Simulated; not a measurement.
# As2Rh2La2, PBE with spin-orbit coupling: a self-consistent calculation at fixed positions

Program: an electronic-structure code (development build), plane waves with its own PAW datasets. The cell is strained, with displaced atoms. It was generated, and needn't be a real material.

## Input

Lengths are in Å, energies in eV and positions fractional. Keys for the starting density, mixing and convergence are left out.

```yaml
crystal:
  lattice:
    - [-0.044889, 4.154725, 0.030778]
    - [4.20531, -0.044889, 0.015252]
    - [2.052981, 1.99997, -7.345797]
  atoms:
    - { symbol: As, position: [0.02116, 0.004917, 0.01857] }
    - { symbol: As, position: [0.74389, 0.212684, 0.541184] }
    - { symbol: Rh, position: [0.170292, 0.150011, 0.695976], spin: 1, spin_axis: [0.26036, 0.25364, -0.9316] }
    - { symbol: Rh, position: [0.940686, 0.342496, 0.169466], spin: -1, spin_axis: [0.26036, 0.25364, -0.9316] }
    - { symbol: La, position: [0.495978, 0.608039, 0.865157] }
    - { symbol: La, position: [0.312076, 0.846201, 0.336016] }
kpoints:
  mp_grid: { grid: [5, 5, 3], shift: [0.5, 0.0, 0.0] }
magnetization:
  noncollinear: true
  spin_orbit: true
scf:
  occupations: { method: methfessel_paxton, width: 0.0171 }
hamiltonian:
  pseudopotentials: { kind: paw_fr }
  xc: pbe
basis:
  ecutwfc: 420
```

## Result

- Free energy: -35037.5135 eV per cell, -5839.5856 eV per atom (its zero depends on the PAW datasets)
- Energy extrapolated to zero smearing: -35037.5135 eV per cell
- Valence electrons: 86
- k-points at the start of the run: 75
- Spin: spinor wavefunctions, with every site's spin moment under 0.01 μB

Electrons near each atom are the smooth valence density's integral over a sphere (radii in Å: As 1.40, Rh 1.40, La 1.40). The spheres may overlap, only waves up to 11 Å⁻¹ are summed, and the values aren't ionic charges.

| Atom | Electrons |
|---|---|
| As 1 | 14.97 |
| As 2 | 14.38 |
| Rh 3 | 16.57 |
| Rh 4 | 16.74 |
| La 5 | 8.34 |
| La 6 | 8.25 |

Long-wave Fourier components of the smooth valence density, as its integral over the cell times exp(-iG·r), in electrons:

| h k l | d, Å | Re | Im |
|---|---|---|---|
| 0 0 1 | 7.368 | 4.10 | 2.06 |
| 0 1 0 | 4.051 | 13.9 | -24.7 |
| 0 1 1 | 4.035 | 2.84 | 15.3 |
| 1 0 0 | 4.014 | 21.4 | -2.20 |
| 1 0 1 | 3.982 | 20.1 | -12.9 |
| 0 0 2 | 3.684 | 1.42 | -16.5 |
| 0 1 -1 | 3.206 | -4.69 | 1.66 |
| 1 0 -1 | 3.195 | 5.24 | 3.08 |
| 0 1 2 | 3.182 | -15.2 | -2.82 |
| 1 0 2 | 3.148 | 7.05 | -5.09 |
| 1 -1 0 | 2.987 | 1.20 | 7.53 |
| 1 1 1 | 2.924 | -0.02 | -6.49 |
| 1 -1 -1 | 2.774 | 11.2 | -15.5 |
| 1 -1 1 | 2.763 | 18.0 | 20.1 |

This state isn't known to be the ground state.
